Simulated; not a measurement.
# Sn8Ni8Th8, r2SCAN: a self-consistent calculation at fixed positions

Program: an electronic-structure code (development build), plane waves with its own PAW datasets. The cell is a crystal's, with a point defect. It was generated, and needn't be a real material.

## Input

Lengths are in Å, energies in eV and positions fractional. Keys for the starting density, mixing and convergence are left out.

```yaml
crystal:
  lattice:
    - [0.064025, 6.428671, 6.55684]
    - [6.659014, 0.061248, 6.559617]
    - [6.698375, 0.106163, -6.598978]
  atoms:
    - { symbol: Sn, position: [0.002145, 0.998935, 0.997348], spin: 0.0 }
    - { symbol: Sn, position: [0.004813, 0.503172, 0.00322], spin: 0.0 }
    - { symbol: Sn, position: [0.490138, 0.007378, 0.994239], spin: 0.0 }
    - { symbol: Sn, position: [0.99388, 0.003878, 0.494635], spin: 0.0 }
    - { symbol: Ni, position: [0.49852, 0.504209, 0.996913], spin: 2.0 }
    - { symbol: Sn, position: [0.00922, 0.493955, 0.498699], spin: 0.0 }
    - { symbol: Sn, position: [0.502516, 0.000674, 0.499573], spin: 0.0 }
    - { symbol: Sn, position: [0.494418, 0.494214, 0.492487], spin: 0.0 }
    - { symbol: Ni, position: [0.246052, 0.128693, 0.122517], spin: 2.0 }
    - { symbol: Ni, position: [0.259178, 0.618938, 0.137005], spin: 2.0 }
    - { symbol: Ni, position: [0.752906, 0.121966, 0.126865], spin: 2.0 }
    - { symbol: Ni, position: [0.247713, 0.122347, 0.620229], spin: 2.0 }
    - { symbol: Ni, position: [0.754505, 0.621587, 0.130271], spin: 2.0 }
    - { symbol: Ni, position: [0.251506, 0.629622, 0.625289], spin: 2.0 }
    - { symbol: Ni, position: [0.749629, 0.123569, 0.628184], spin: 2.0 }
    - { symbol: Sn, position: [0.743937, 0.624707, 0.621651], spin: 0.0 }
    - { symbol: Th, position: [0.501587, 0.248776, 0.253121], spin: 0.0 }
    - { symbol: Th, position: [0.498396, 0.751619, 0.249052], spin: 0.0 }
    - { symbol: Th, position: [0.998212, 0.247635, 0.255693], spin: 0.0 }
    - { symbol: Th, position: [0.499482, 0.256662, 0.747077], spin: 0.0 }
    - { symbol: Th, position: [0.997498, 0.755778, 0.247891], spin: 0.0 }
    - { symbol: Th, position: [0.495629, 0.754451, 0.746098], spin: 0.0 }
    - { symbol: Th, position: [0.002732, 0.25053, 0.754389], spin: 0.0 }
    - { symbol: Th, position: [0.005764, 0.748378, 0.750203], spin: 0.0 }
kpoints:
  mp_grid: { grid: [3, 3, 3], shift: [0.5, 0.0, 0.5] }
magnetization:
  spin_polarized: true
scf:
  occupations: { method: gaussian, width: 0.0345 }
hamiltonian:
  pseudopotentials: { kind: paw }
  xc: r2scan
basis:
  ecutwfc: 500
```

## Result

- Free energy: -201037.7405 eV per cell, -8376.5725 eV per atom (its zero depends on the PAW datasets)
- Energy extrapolated to zero smearing: -201037.7360 eV per cell
- Valence electrons: 352
- k-points at the start of the run: 14
- Spin: collinear

Electrons near each atom are the smooth valence density's integral over a sphere (radii in Å: Sn 1.40, Ni 1.38, Th 1.40). The spheres may overlap, only waves up to 11 Å⁻¹ are summed, and the values aren't ionic charges. The spin moments are the program's own, from other spheres that don't overlap.

| Atom | Electrons | Spin moment, μB |
|---|---|---|
| Sn 1 | 12.40 | 0.00 |
| Sn 2 | 12.41 | 0.00 |
| Sn 3 | 12.40 | 0.00 |
| Sn 4 | 12.42 | 0.00 |
| Ni 5 | 17.25 | 0.64 |
| Sn 6 | 12.42 | 0.01 |
| Sn 7 | 12.42 | 0.00 |
| Sn 8 | 12.46 | 0.00 |
| Ni 9 | 17.77 | 0.01 |
| Ni 10 | 17.76 | 0.01 |
| Ni 11 | 17.74 | 0.01 |
| Ni 12 | 17.79 | 0.02 |
| Ni 13 | 17.70 | 0.02 |
| Ni 14 | 17.76 | 0.02 |
| Ni 15 | 17.79 | 0.01 |
| Sn 16 | 12.84 | 0.01 |
| Th 17 | 8.55 | 0.01 |
| Th 18 | 8.59 | 0.01 |
| Th 19 | 8.54 | 0.01 |
| Th 20 | 8.54 | 0.01 |
| Th 21 | 8.56 | 0.00 |
| Th 22 | 8.61 | 0.01 |
| Th 23 | 8.61 | 0.01 |
| Th 24 | 8.58 | 0.01 |

Long-wave Fourier components of the smooth valence density, as the integral over the cell of the density times exp(-iG·r), in electrons:

| h k l | d, Å | Re | Im |
|---|---|---|---|
| 0 0 1 | 7.681 | 5.70 | -5.19 |
| 1 1 0 | 7.615 | 9.92 | 3.64 |
| 0 1 0 | 7.522 | -0.95 | -4.48 |
| 1 0 -1 | 7.516 | -7.21 | 4.03 |
| 0 1 1 | 6.677 | -4.71 | 6.45 |
| 1 1 -1 | 6.579 | 3.29 | -5.60 |
| 1 0 0 | 6.449 | -4.89 | -7.15 |
| 1 0 -2 | 4.700 | 0.09 | -1.60 |
| 1 1 1 | 4.699 | -0.12 | -0.72 |
| 1 2 0 | 4.673 | -10.0 | 0.73 |
| 0 1 -1 | 4.621 | -10.1 | -2.08 |
| 2 1 -1 | 4.590 | 0.07 | 2.54 |
| 1 -1 -1 | 4.581 | 10.2 | 0.20 |
| 0 1 2 | 4.046 | -5.41 | -6.44 |

This state isn't known to be the ground state.
